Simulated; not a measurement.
# HfLi2N6, PBE: a self-consistent calculation at fixed positions

Program: an electronic-structure code (development build), plane waves with its own PAW datasets. The cell is a known structure type with other elements put in, at an estimated volume. It was generated, and needn't be a real material.

## Input

Lengths are in Å, energies in eV and positions fractional. Keys for the starting density, mixing and convergence are left out.

```yaml
crystal:
  lattice:
    - [2.383343, 4.128068, 0.0]
    - [-2.383343, 4.128068, 0.0]
    - [0.0, 0.0, 4.450587]
  atoms:
    - { symbol: Hf, position: [0.0, 0.0, 0.0] }
    - { symbol: Li, position: [0.3333, 0.3334, 0.5] }
    - { symbol: Li, position: [0.6667, 0.6666, 0.5] }
    - { symbol: "N", position: [0.0, 0.3278, 0.2554] }
    - { symbol: "N", position: [0.6722, 0.0, 0.2554] }
    - { symbol: "N", position: [0.3278, 0.6722, 0.2554] }
    - { symbol: "N", position: [0.6722, 0.3278, 0.7446] }
    - { symbol: "N", position: [0.3278, 0.0, 0.7446] }
    - { symbol: "N", position: [0.0, 0.6722, 0.7446] }
kpoints:
  mp_grid: { grid: [4, 4, 4], shift: [0.0, 0.0, 0.0] }
magnetization:
  spin_polarized: false
scf:
  occupations: { method: fermi_dirac }
  lower_state_search: "off"
hamiltonian:
  pseudopotentials: { kind: paw }
  xc: pbe
basis:
  ecutwfc: 420
```

## Result

- Free energy: -18416.8964 eV per cell, -2046.3218 eV per atom (its zero depends on the PAW datasets)
- Energy extrapolated to zero smearing: -18416.7552 eV per cell
- Valence electrons: 62
- k-points at the start of the run: 24
- Spin: not polarised

Electrons near each atom are the smooth valence density's integral over a sphere (radii in Å: Hf 1.40, Li 1.40, N 1.02). The spheres may overlap, only waves up to 11 Å⁻¹ are summed, and the values aren't ionic charges.

| Atom | Electrons |
|---|---|
| Hf 1 | 25.83 |
| Li 2 | 4.58 |
| Li 3 | 4.58 |
| N 4 | 4.53 |
| N 5 | 4.53 |
| N 6 | 4.53 |
| N 7 | 4.53 |
| N 8 | 4.53 |
| N 9 | 4.53 |

Long-wave Fourier components of the smooth valence density, as its integral over the cell times exp(-iG·r), in electrons:

| h k l | d, Å | Re | Im |
|---|---|---|---|
| 0 0 1 | 4.451 | 15.7 | 0.00 |
| 0 1 0 | 4.128 | 18.8 | 0.00 |
| 1 0 0 | 4.128 | 18.8 | 0.00 |
| 1 1 0 | 4.128 | 18.8 | 0.00 |
| 0 1 1 | 3.027 | 19.5 | 0.00 |
| 0 1 -1 | 3.027 | 19.5 | 0.00 |
| 1 0 1 | 3.027 | 19.5 | 0.00 |
| 1 0 -1 | 3.027 | 19.5 | 0.00 |
| 1 1 1 | 3.027 | 19.5 | 0.00 |
| 1 1 -1 | 3.027 | 19.5 | 0.00 |
| 1 -1 0 | 2.383 | 10.3 | 0.00 |
| 1 2 0 | 2.383 | 10.3 | 0.00 |
| 2 1 0 | 2.383 | 10.3 | 0.00 |
| 0 0 2 | 2.225 | 2.86 | 0.00 |

This state isn't known to be the ground state.
